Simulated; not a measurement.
# F6MgPd, PBE: a self-consistent calculation at fixed positions

Program: an electronic-structure code (development build), plane waves with its own PAW datasets. The cell is a slab in vacuum. It was generated, and needn't be a real material.

## Input

Lengths are in Å, energies in eV and positions fractional. Keys for the starting density, mixing and convergence are left out.

```yaml
crystal:
  lattice:
    - [5.39329, 0.0, 0.0]
    - [0.689463, -7.353301, 0.0]
    - [0.0, 0.0, 13.064186]
  atoms:
    - { symbol: F, position: [0.089328, 0.685644, 0.020202] }
    - { symbol: F, position: [0.452414, 0.324276, 0.030931] }
    - { symbol: F, position: [0.768025, 0.016156, 0.042811] }
    - { symbol: F, position: [0.405138, 0.810788, 0.170097] }
    - { symbol: F, position: [0.03824, 0.177904, 0.161749] }
    - { symbol: F, position: [0.744671, 0.489167, 0.1465] }
    - { symbol: Mg, position: [0.756989, 0.755205, 0.097559] }
    - { symbol: Pd, position: [0.73503, 0.247388, 0.098931] }
kpoints:
  mp_grid: { grid: [4, 3, 1], shift: [0.5, 0.0, 0.0] }
magnetization:
  spin_polarized: false
scf:
  occupations: { method: fermi_dirac }
  lower_state_search: "off"
hamiltonian:
  pseudopotentials: { kind: paw }
  xc: pbe
basis:
  ecutwfc: 420
```

## Result

- Free energy: -13742.4442 eV per cell, -1717.8055 eV per atom (its zero depends on the PAW datasets)
- Energy extrapolated to zero smearing: -13742.2210 eV per cell
- Valence electrons: 70
- k-points at the start of the run: 6
- Spin: not polarised

Electrons near each atom are the smooth valence density's integral over a sphere (radii in Å: F 0.96, Mg 1.40, Pd 1.40). The spheres may overlap, only waves up to 11 Å⁻¹ are summed, and the values aren't ionic charges.

| Atom | Electrons |
|---|---|
| F 1 | 6.54 |
| F 2 | 6.64 |
| F 3 | 6.73 |
| F 4 | 6.53 |
| F 5 | 6.62 |
| F 6 | 6.71 |
| Mg 7 | 8.94 |
| Pd 8 | 18.04 |

Long-wave Fourier components of the smooth valence density, as its integral over the cell times exp(-iG·r), in electrons:

| h k l | d, Å | Re | Im |
|---|---|---|---|
| 0 0 1 | 13.064 | 53.6 | -37.2 |
| 0 1 0 | 7.353 | 0.29 | -8.00 |
| 0 0 2 | 6.532 | 18.1 | -49.1 |
| 0 1 1 | 6.408 | -4.76 | -7.04 |
| 0 1 -1 | 6.408 | 4.74 | -6.01 |
| 1 0 0 | 5.370 | -0.29 | 25.5 |
| 1 0 1 | 4.967 | 14.6 | 21.3 |
| 1 0 -1 | 4.967 | -14.7 | 20.2 |
| 0 1 2 | 4.883 | -7.95 | -2.93 |
| 0 1 -2 | 4.883 | 7.42 | -2.19 |
| 1 1 0 | 4.543 | 13.0 | 2.15 |
| 0 0 3 | 4.355 | -9.12 | -33.9 |
| 1 1 1 | 4.291 | -0.94 | 2.89 |
| 1 1 -1 | 4.291 | 20.7 | 17.0 |

This state isn't known to be the ground state.
